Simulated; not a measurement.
# In2S8Ge4Cl2, PBE: a self-consistent calculation at fixed positions

Program: an electronic-structure code (development build), plane waves with its own PAW datasets. The cell is a crystal's, with a point defect. It was generated, and needn't be a real material.

## Input

Lengths are in Å, energies in eV and positions fractional. Keys for the starting density, mixing and convergence are left out.

```yaml
crystal:
  lattice:
    - [0.003198, 3.751392, -0.016839]
    - [9.78131, -1.867446, 0.095127]
    - [-4.606569, 1.916313, -9.980393]
  atoms:
    - { symbol: In, position: [0.1669, 0.896169, 0.573294] }
    - { symbol: S, position: [0.877616, 0.099865, 0.45799] }
    - { symbol: Ge, position: [0.491357, 0.694627, 0.798143] }
    - { symbol: Ge, position: [0.550305, 0.311383, 0.257059] }
    - { symbol: Ge, position: [0.685455, 0.675468, 0.10154] }
    - { symbol: Ge, position: [0.235339, 0.309059, 0.89899] }
    - { symbol: S, position: [0.181015, 0.499649, 0.132444] }
    - { symbol: S, position: [0.850615, 0.494671, 0.876675] }
    - { symbol: S, position: [0.419064, 0.792107, 0.037872] }
    - { symbol: S, position: [0.636573, 0.176353, 0.994183] }
    - { symbol: S, position: [0.050405, 0.876335, 0.762514] }
    - { symbol: In, position: [0.968433, 0.137781, 0.227201] }
    - { symbol: Cl, position: [0.600966, 0.677548, 0.462568] }
    - { symbol: Cl, position: [0.390621, 0.299592, 0.514667] }
    - { symbol: S, position: [0.236574, 0.922883, 0.353675] }
    - { symbol: S, position: [0.702661, 0.084961, 0.629577] }
kpoints:
  mp_grid: { grid: [5, 2, 2], shift: [0.0, 0.0, 0.0] }
magnetization:
  spin_polarized: false
scf:
  occupations: { method: gaussian, width: 0.098 }
  lower_state_search: "off"
hamiltonian:
  pseudopotentials: { kind: paw }
  xc: pbe
basis:
  ecutwfc: 420
```

## Result

- Free energy: -37749.2513 eV per cell, -2359.3282 eV per atom (its zero depends on the PAW datasets)
- Energy extrapolated to zero smearing: -37749.2264 eV per cell
- Valence electrons: 144
- k-points at the start of the run: 12
- Spin: not polarised

Electrons near each atom are the smooth valence density's integral over a sphere (radii in Å: In 1.40, S 1.32, Ge 1.40, Cl 1.28). The spheres may overlap, only waves up to 11 Å⁻¹ are summed, and the values aren't ionic charges.

| Atom | Electrons |
|---|---|
| In 1 | 11.76 |
| S 2 | 5.56 |
| Ge 3 | 12.51 |
| Ge 4 | 12.79 |
| Ge 5 | 13.08 |
| Ge 6 | 12.57 |
| S 7 | 5.20 |
| S 8 | 5.22 |
| S 9 | 5.49 |
| S 10 | 5.10 |
| S 11 | 5.41 |
| In 12 | 11.52 |
| Cl 13 | 6.18 |
| Cl 14 | 6.16 |
| S 15 | 5.28 |
| S 16 | 5.61 |

Long-wave Fourier components of the smooth valence density, as its integral over the cell times exp(-iG·r), in electrons:

| h k l | d, Å | Re | Im |
|---|---|---|---|
| 0 0 1 | 9.930 | 9.43 | -5.79 |
| 0 1 0 | 8.844 | 2.82 | -1.91 |
| 0 1 -1 | 8.707 | -6.93 | -0.55 |
| 0 1 1 | 5.533 | -40.6 | 0.73 |
| 0 1 -2 | 5.433 | -12.5 | 15.6 |
| 0 0 2 | 4.965 | -2.01 | -0.81 |
| 0 2 -1 | 4.891 | -4.24 | -11.5 |
| 0 2 0 | 4.422 | -30.5 | -2.90 |
| 0 2 -2 | 4.354 | 11.5 | 9.45 |
| 0 1 2 | 3.706 | 14.3 | -1.77 |
| 1 -1 1 | 3.669 | -1.82 | 11.7 |
| 1 0 0 | 3.665 | -14.8 | -2.48 |
| 0 1 -3 | 3.655 | -29.8 | -13.4 |
| 1 0 1 | 3.562 | 8.36 | 4.38 |

This state isn't known to be the ground state.
